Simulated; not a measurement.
# Li2Ge2Ti2, PBE: a self-consistent calculation at fixed positions

Program: an electronic-structure code (development build), plane waves with its own PAW datasets. The cell is a known structure type with other elements put in, at an estimated volume. It was generated, and needn't be a real material.

## Input

Lengths are in Å, energies in eV and positions fractional. Keys for the starting density, mixing and convergence are left out.

```yaml
crystal:
  lattice:
    - [3.89880113, 0.0, 0.0]
    - [0.0, 3.89880113, 0.0]
    - [0.0, 0.0, 6.95398561]
  atoms:
    - { symbol: Li, position: [0.25, 0.25, 0.618] }
    - { symbol: Li, position: [0.75, 0.75, 0.382] }
    - { symbol: Ge, position: [0.25, 0.25, 0.217] }
    - { symbol: Ge, position: [0.75, 0.75, 0.783] }
    - { symbol: Ti, position: [0.75, 0.25, 0.0] }
    - { symbol: Ti, position: [0.25, 0.75, 0.0] }
kpoints:
  mp_grid: { grid: [5, 5, 3], shift: [0.5, 0.5, 0.0] }
magnetization:
  spin_polarized: false
scf:
  occupations: { method: fermi_dirac }
hamiltonian:
  pseudopotentials: { kind: paw }
  xc: pbe
basis:
  ecutwfc: 420
```

## Result

- Free energy: -13999.3867 eV per cell, -2333.2311 eV per atom (its zero depends on the PAW datasets)
- Energy extrapolated to zero smearing: -13999.3119 eV per cell
- Valence electrons: 58
- k-points at the start of the run: 12
- Spin: not polarised

Electrons near each atom are the smooth valence density's integral over a sphere (radii in Å: Li 1.40, Ge 1.40, Ti 1.40). The spheres may overlap, only waves up to 11 Å⁻¹ are summed, and the values aren't ionic charges.

| Atom | Electrons |
|---|---|
| Li 1 | 2.52 |
| Li 2 | 2.52 |
| Ge 3 | 13.32 |
| Ge 4 | 13.32 |
| Ti 5 | 11.26 |
| Ti 6 | 11.26 |

Long-wave Fourier components of the smooth valence density, as its integral over the cell times exp(-iG·r), in electrons:

| h k l | d, Å | Re | Im |
|---|---|---|---|
| 0 0 1 | 6.954 | 23.0 | 0.00 |
| 0 0 2 | 3.477 | -2.74 | 0.00 |
| 0 1 1 | 3.401 | -17.7 | 0.00 |
| 0 1 -1 | 3.401 | 17.7 | 0.00 |
| 1 0 1 | 3.401 | -17.7 | 0.00 |
| 1 0 -1 | 3.401 | 17.7 | 0.00 |
| 1 1 0 | 2.757 | -8.41 | 0.00 |
| 1 -1 0 | 2.757 | 8.41 | 0.00 |
| 0 1 2 | 2.595 | -10.6 | 0.00 |
| 0 1 -2 | 2.595 | 10.6 | 0.00 |
| 1 0 2 | 2.595 | -10.6 | 0.00 |
| 1 0 -2 | 2.595 | 10.6 | 0.00 |
| 1 1 1 | 2.563 | 11.5 | 0.00 |
| 1 1 -1 | 2.563 | 11.5 | 0.00 |

This state isn't known to be the ground state.
